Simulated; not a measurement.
# Na2Fe2F6, PBE +U: a self-consistent calculation at fixed positions

Program: an electronic-structure code (development build), plane waves with its own PAW datasets. The cell matches entry 4341415 of the Crystallography Open Database, at 1.024 times its volume per atom.

## Input

Lengths are in Å, energies in eV and positions fractional. Keys for the starting density, mixing and convergence are left out.

```yaml
crystal:
  lattice:
    - [1.58141154, 5.14515414, 0.0]
    - [1.58141154, -5.14515414, 0.0]
    - [0.0, 0.0, -7.5183752]
  atoms:
    - { symbol: Na, position: [0.7457, 0.2543, 0.75] }
    - { symbol: Na, position: [0.2543, 0.7457, 0.25] }
    - { symbol: Fe, position: [0.0, 0.0, 0.0], spin: 4.0 }
    - { symbol: Fe, position: [0.0, 0.0, 0.5], spin: -4.0 }
    - { symbol: F, position: [0.0842, 0.9158, 0.75] }
    - { symbol: F, position: [0.9158, 0.0842, 0.25] }
    - { symbol: F, position: [0.6278, 0.3722, 0.0563] }
    - { symbol: F, position: [0.3722, 0.6278, 0.5563] }
    - { symbol: F, position: [0.3722, 0.6278, 0.9437] }
    - { symbol: F, position: [0.6278, 0.3722, 0.4437] }
kpoints:
  mp_grid: { grid: [6, 6, 3], shift: [0.0, 0.0, 0.0] }
magnetization:
  spin_polarized: true
scf:
  occupations: { method: fermi_dirac }
hamiltonian:
  pseudopotentials: { kind: paw }
  xc: pbe
  hubbard: { projectors: atomic, sites: [{ species: Fe, l: d, u_eff: 5.49 }] }
basis:
  ecutwfc: 420
```

## Result

- Free energy: -16787.5904 eV per cell, -1678.7590 eV per atom (its zero depends on the PAW datasets)
- Energy extrapolated to zero smearing: -16787.5904 eV per cell
- Valence electrons: 92
- k-points at the start of the run: 34
- Spin: collinear
- Total spin moment of the cell: about 0.0 μB

Electrons near each atom are the smooth valence density's integral over a sphere (radii in Å: Na 1.40, Fe 1.40, F 0.96). The spheres may overlap, only waves up to 11 Å⁻¹ are summed, and the values aren't ionic charges. The spin moments are the program's own, from other spheres that don't overlap.

| Atom | Electrons | Spin moment, μB |
|---|---|---|
| Na 1 | 8.30 | 0.00 |
| Na 2 | 8.30 | 0.00 |
| Fe 3 | 15.30 | 3.48 |
| Fe 4 | 15.30 | -3.48 |
| F 5 | 6.75 | 0.00 |
| F 6 | 6.75 | 0.00 |
| F 7 | 6.72 | 0.04 |
| F 8 | 6.72 | -0.04 |
| F 9 | 6.72 | 0.04 |
| F 10 | 6.72 | -0.04 |

Long-wave Fourier components of the smooth valence density, as its integral over the cell times exp(-iG·r), in electrons:

| h k l | d, Å | Re | Im |
|---|---|---|---|
| 1 -1 0 | 5.145 | 17.4 | 0.00 |
| 1 -1 1 | 4.246 | 3.00 | 0.00 |
| 1 -1 -1 | 4.246 | -3.00 | 0.00 |
| 0 0 2 | 3.759 | 16.8 | 0.00 |
| 1 -1 2 | 3.035 | 30.0 | 0.00 |
| 1 -1 -2 | 3.035 | 30.0 | 0.00 |
| 0 1 0 | 3.023 | 16.4 | 0.00 |
| 1 0 0 | 3.023 | 16.4 | 0.00 |
| 0 1 1 | 2.805 | 2.33 | 0.00 |
| 0 1 -1 | 2.805 | -2.33 | 0.00 |
| 1 0 1 | 2.805 | -2.33 | 0.00 |
| 1 0 -1 | 2.805 | 2.33 | 0.00 |
| 2 -2 0 | 2.573 | 7.76 | 0.00 |
| 2 -2 1 | 2.434 | 7.22 | 0.00 |

This state isn't known to be the ground state.
